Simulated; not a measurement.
# CCd, a composed functional: a self-consistent calculation at fixed positions

Program: an electronic-structure code (development build), plane waves with its own PAW datasets. The cell is a known structure type with other elements put in, at an estimated volume. It was generated, and needn't be a real material.

## Input

Lengths are in Å, energies in eV and positions fractional. Keys for the starting density, mixing and convergence are left out.

```yaml
crystal:
  lattice:
    - [2.938707, 0.0, 0.0]
    - [0.0, 2.938707, 0.0]
    - [0.0, 0.0, 2.938707]
  atoms:
    - { symbol: C, position: [0.0, 0.0, 0.0] }
    - { symbol: Cd, position: [0.5, 0.5, 0.5] }
kpoints:
  mp_grid: { grid: [6, 6, 6], shift: [0.0, 0.0, 0.0] }
magnetization:
  spin_polarized: false
scf:
  occupations: { method: fermi_dirac, width: 0.0177 }
  lower_state_search: "off"
hamiltonian:
  pseudopotentials: { kind: paw }
  xc: { exchange: { slater: 0.22, b88: 0.78 }, correlation: lyp }
basis:
  ecutwfc: 420
```

## Result

- Free energy: -8468.0784 eV per cell, -4234.0392 eV per atom (its zero depends on the PAW datasets)
- Energy extrapolated to zero smearing: -8468.0772 eV per cell
- Valence electrons: 24
- k-points at the start of the run: 20
- Spin: not polarised

Electrons near each atom are the smooth valence density's integral over a sphere (radii in Å: C 1.06, Cd 1.40). The spheres may overlap, only waves up to 11 Å⁻¹ are summed, and the values aren't ionic charges.

| Atom | Electrons |
|---|---|
| C 1 | 3.37 |
| Cd 2 | 18.88 |

Long-wave Fourier components of the smooth valence density, as its integral over the cell times exp(-iG·r), in electrons:

| h k l | d, Å | Re | Im |
|---|---|---|---|
| 0 0 1 | 2.939 | -11.0 | 0.00 |
| 0 1 0 | 2.939 | -11.0 | 0.00 |
| 1 0 0 | 2.939 | -11.0 | 0.00 |
| 0 1 1 | 2.078 | 10.9 | 0.00 |
| 0 1 -1 | 2.078 | 10.9 | 0.00 |
| 1 0 1 | 2.078 | 10.9 | 0.00 |
| 1 0 -1 | 2.078 | 10.9 | 0.00 |
| 1 1 0 | 2.078 | 10.9 | 0.00 |
| 1 -1 0 | 2.078 | 10.9 | 0.00 |
| 1 1 1 | 1.697 | -6.66 | 0.00 |
| 1 1 -1 | 1.697 | -6.66 | 0.00 |
| 1 -1 1 | 1.697 | -6.66 | 0.00 |
| 1 -1 -1 | 1.697 | -6.66 | 0.00 |
| 0 0 2 | 1.469 | 6.00 | 0.00 |

This state isn't known to be the ground state.
